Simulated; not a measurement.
# Mn2Sb4, a composed functional: a self-consistent calculation at fixed positions

Program: an electronic-structure code (development build), plane waves with its own PAW datasets. The cell is a known structure type with other elements put in, at an estimated volume. It was generated, and needn't be a real material.

## Input

Lengths are in Å, energies in eV and positions fractional. Keys for the starting density, mixing and convergence are left out.

```yaml
crystal:
  lattice:
    - [6.020982, 0.0, 0.0]
    - [0.0, 6.777215, 0.0]
    - [0.0, 0.0, 3.254072]
  atoms:
    - { symbol: Mn, position: [0.0, 0.0, 0.0] }
    - { symbol: Mn, position: [0.5, 0.5, 0.5] }
    - { symbol: Sb, position: [0.1848, 0.3596, 0.0] }
    - { symbol: Sb, position: [0.8152, 0.6404, 0.0] }
    - { symbol: Sb, position: [0.6848, 0.1404, 0.5] }
    - { symbol: Sb, position: [0.3152, 0.8596, 0.5] }
kpoints:
  mp_grid: { grid: [3, 3, 6], shift: [0.5, 0.5, 0.0] }
magnetization:
  spin_polarized: false
scf:
  occupations: { method: fermi_dirac }
  lower_state_search: "off"
hamiltonian:
  pseudopotentials: { kind: paw }
  xc:
    exchange: { pbe: { weight: 1.0, kappa: 0.874, mu: 0.1887 } }
    correlation: { pbe: { weight: 1.0, beta: 0.0594 } }
basis:
  ecutwfc: 420
```

## Result

- Free energy: -33626.1839 eV per cell, -5604.3640 eV per atom (its zero depends on the PAW datasets)
- Energy extrapolated to zero smearing: -33626.0407 eV per cell
- Valence electrons: 90
- k-points at the start of the run: 16
- Spin: not polarised

Electrons near each atom are the smooth valence density's integral over a sphere (radii in Å: Mn 1.40, Sb 1.40). The spheres may overlap, only waves up to 11 Å⁻¹ are summed, and the values aren't ionic charges.

| Atom | Electrons |
|---|---|
| Mn 1 | 14.54 |
| Mn 2 | 14.54 |
| Sb 3 | 13.13 |
| Sb 4 | 13.13 |
| Sb 5 | 13.13 |
| Sb 6 | 13.13 |

Long-wave Fourier components of the smooth valence density, as its integral over the cell times exp(-iG·r), in electrons:

| h k l | d, Å | Re | Im |
|---|---|---|---|
| 1 1 0 | 4.501 | 13.6 | 0.00 |
| 1 -1 0 | 4.501 | 13.6 | 0.00 |
| 0 2 0 | 3.389 | 14.8 | 0.00 |
| 2 0 0 | 3.010 | -3.45 | 0.00 |
| 1 2 0 | 2.953 | 31.4 | 0.00 |
| 1 -2 0 | 2.953 | -31.4 | 0.00 |
| 0 1 1 | 2.933 | -1.54 | 0.00 |
| 0 1 -1 | 2.933 | -1.54 | 0.00 |
| 1 0 1 | 2.863 | 33.9 | 0.00 |
| 1 0 -1 | 2.863 | 33.9 | 0.00 |
| 2 1 0 | 2.751 | -18.5 | 0.00 |
| 2 -1 0 | 2.751 | 18.5 | 0.00 |
| 1 1 1 | 2.637 | -22.3 | 0.00 |
| 1 1 -1 | 2.637 | -22.3 | 0.00 |

This state isn't known to be the ground state.
